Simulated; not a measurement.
# C4K2Cu2, PBE: a self-consistent calculation at fixed positions

Program: an electronic-structure code (development build), plane waves with its own PAW datasets. The cell is disordered. It was generated, and needn't be a real material.

## Input

Lengths are in Å, energies in eV and positions fractional. Keys for the starting density, mixing and convergence are left out.

```yaml
crystal:
  lattice:
    - [4.854183, -0.241465, 0.405884]
    - [-1.217902, 5.859534, 1.303923]
    - [-0.171859, 0.183727, 6.951042]
  atoms:
    - { symbol: C, position: [0.123489, 0.721332, 0.516838] }
    - { symbol: C, position: [0.872716, 0.003589, 0.899269] }
    - { symbol: C, position: [0.986772, 0.329848, 0.675102] }
    - { symbol: C, position: [0.542942, 0.940502, 0.174796] }
    - { symbol: K, position: [0.173858, 0.621472, 0.955299] }
    - { symbol: K, position: [0.546483, 0.463224, 0.419332] }
    - { symbol: Cu, position: [0.687366, 0.943812, 0.58223] }
    - { symbol: Cu, position: [0.06848, 0.034601, 0.220591] }
kpoints:
  mp_grid: { grid: [4, 3, 3], shift: [0.0, 0.0, 0.0] }
magnetization:
  spin_polarized: false
scf:
  occupations: { method: fermi_dirac }
  lower_state_search: "off"
hamiltonian:
  pseudopotentials: { kind: paw }
  xc: pbe
basis:
  ecutwfc: 420
```

## Result

- Free energy: -17309.6965 eV per cell, -2163.7121 eV per atom (its zero depends on the PAW datasets)
- Energy extrapolated to zero smearing: -17309.6065 eV per cell
- Valence electrons: 72
- k-points at the start of the run: 19
- Spin: not polarised

Electrons near each atom are the smooth valence density's integral over a sphere (radii in Å: C 1.06, K 1.40, Cu 1.40). The spheres may overlap, only waves up to 11 Å⁻¹ are summed, and the values aren't ionic charges.

| Atom | Electrons |
|---|---|
| C 1 | 3.04 |
| C 2 | 3.05 |
| C 3 | 3.06 |
| C 4 | 3.04 |
| K 5 | 7.81 |
| K 6 | 7.85 |
| Cu 7 | 17.94 |
| Cu 8 | 18.02 |

Long-wave Fourier components of the smooth valence density, as its integral over the cell times exp(-iG·r), in electrons:

| h k l | d, Å | Re | Im |
|---|---|---|---|
| 0 0 1 | 6.699 | -12.3 | -7.77 |
| 0 1 0 | 5.754 | 25.5 | 7.25 |
| 0 1 1 | 5.075 | -9.58 | -10.1 |
| 1 0 0 | 4.715 | 10.0 | 5.59 |
| 1 -1 0 | 4.196 | 10.3 | 16.5 |
| 1 0 1 | 4.092 | 0.96 | -24.5 |
| 0 1 -1 | 3.888 | 0.55 | 6.87 |
| 1 -1 -1 | 3.702 | 11.4 | 11.0 |
| 1 0 -1 | 3.656 | 24.3 | -9.26 |
| 1 -1 1 | 3.426 | -16.9 | -24.6 |
| 0 0 2 | 3.350 | 1.48 | -13.0 |
| 0 1 2 | 3.297 | -11.1 | -11.3 |
| 1 1 0 | 3.269 | 8.38 | 8.10 |
| 1 1 1 | 3.251 | -8.27 | -22.3 |

This state isn't known to be the ground state.
